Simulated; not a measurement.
# Ba2Au2Sb2, r2SCAN: a self-consistent calculation at fixed positions

Program: an electronic-structure code (development build), plane waves with its own PAW datasets. The cell matches entry 2200818 of the Crystallography Open Database, at 1.027 times its volume per atom.

## Input

Lengths are in Å, energies in eV and positions fractional. Keys for the starting density, mixing and convergence are left out.

```yaml
crystal:
  lattice:
    - [2.394353, 4.147138, 0.0]
    - [-2.394353, 4.147138, 0.0]
    - [0.0, 0.0, 9.391054]
  atoms:
    - { symbol: Ba, position: [0.0, 0.0, 0.0] }
    - { symbol: Ba, position: [0.0, 0.0, 0.5] }
    - { symbol: Au, position: [0.3333, 0.3334, 0.25] }
    - { symbol: Au, position: [0.6666, 0.6667, 0.75] }
    - { symbol: Sb, position: [0.3333, 0.3334, 0.75] }
    - { symbol: Sb, position: [0.6666, 0.6667, 0.25] }
kpoints:
  mp_grid: { grid: [4, 4, 2], shift: [0.0, 0.0, 0.5] }
magnetization:
  spin_polarized: false
scf:
  occupations: { method: fermi_dirac }
  lower_state_search: "off"
hamiltonian:
  pseudopotentials: { kind: paw }
  xc: r2scan
basis:
  ecutwfc: 500
```

## Result

- Free energy: -51260.5173 eV per cell, -8543.4195 eV per atom (its zero depends on the PAW datasets)
- Energy extrapolated to zero smearing: -51260.5023 eV per cell
- Valence electrons: 88
- k-points at the start of the run: 7
- Spin: not polarised

Electrons near each atom are the smooth valence density's integral over a sphere (radii in Å: Ba 1.40, Au 1.40, Sb 1.40). The spheres may overlap, only waves up to 11 Å⁻¹ are summed, and the values aren't ionic charges.

| Atom | Electrons |
|---|---|
| Ba 1 | 7.34 |
| Ba 2 | 7.34 |
| Au 3 | 17.90 |
| Au 4 | 17.90 |
| Sb 5 | 13.21 |
| Sb 6 | 13.21 |

Long-wave Fourier components of the smooth valence density, as its integral over the cell times exp(-iG·r), in electrons:

| h k l | d, Å | Re | Im |
|---|---|---|---|
| 0 0 2 | 4.696 | -42.5 | 0.00 |
| 0 1 0 | 4.147 | -15.1 | 0.01 |
| 1 0 0 | 4.147 | -15.1 | -0.01 |
| 1 1 0 | 4.147 | -15.1 | 0.00 |
| 0 1 1 | 3.794 | -5.80 | 0.00 |
| 0 1 -1 | 3.794 | 5.80 | 0.00 |
| 1 0 1 | 3.794 | -5.80 | 0.00 |
| 1 0 -1 | 3.794 | 5.80 | 0.00 |
| 1 1 1 | 3.794 | 5.80 | 0.00 |
| 1 1 -1 | 3.794 | -5.80 | 0.00 |
| 0 1 2 | 3.108 | 28.5 | -0.01 |
| 0 1 -2 | 3.108 | 28.5 | -0.01 |
| 1 0 2 | 3.108 | 28.5 | 0.01 |
| 1 0 -2 | 3.108 | 28.5 | 0.01 |

This state isn't known to be the ground state.
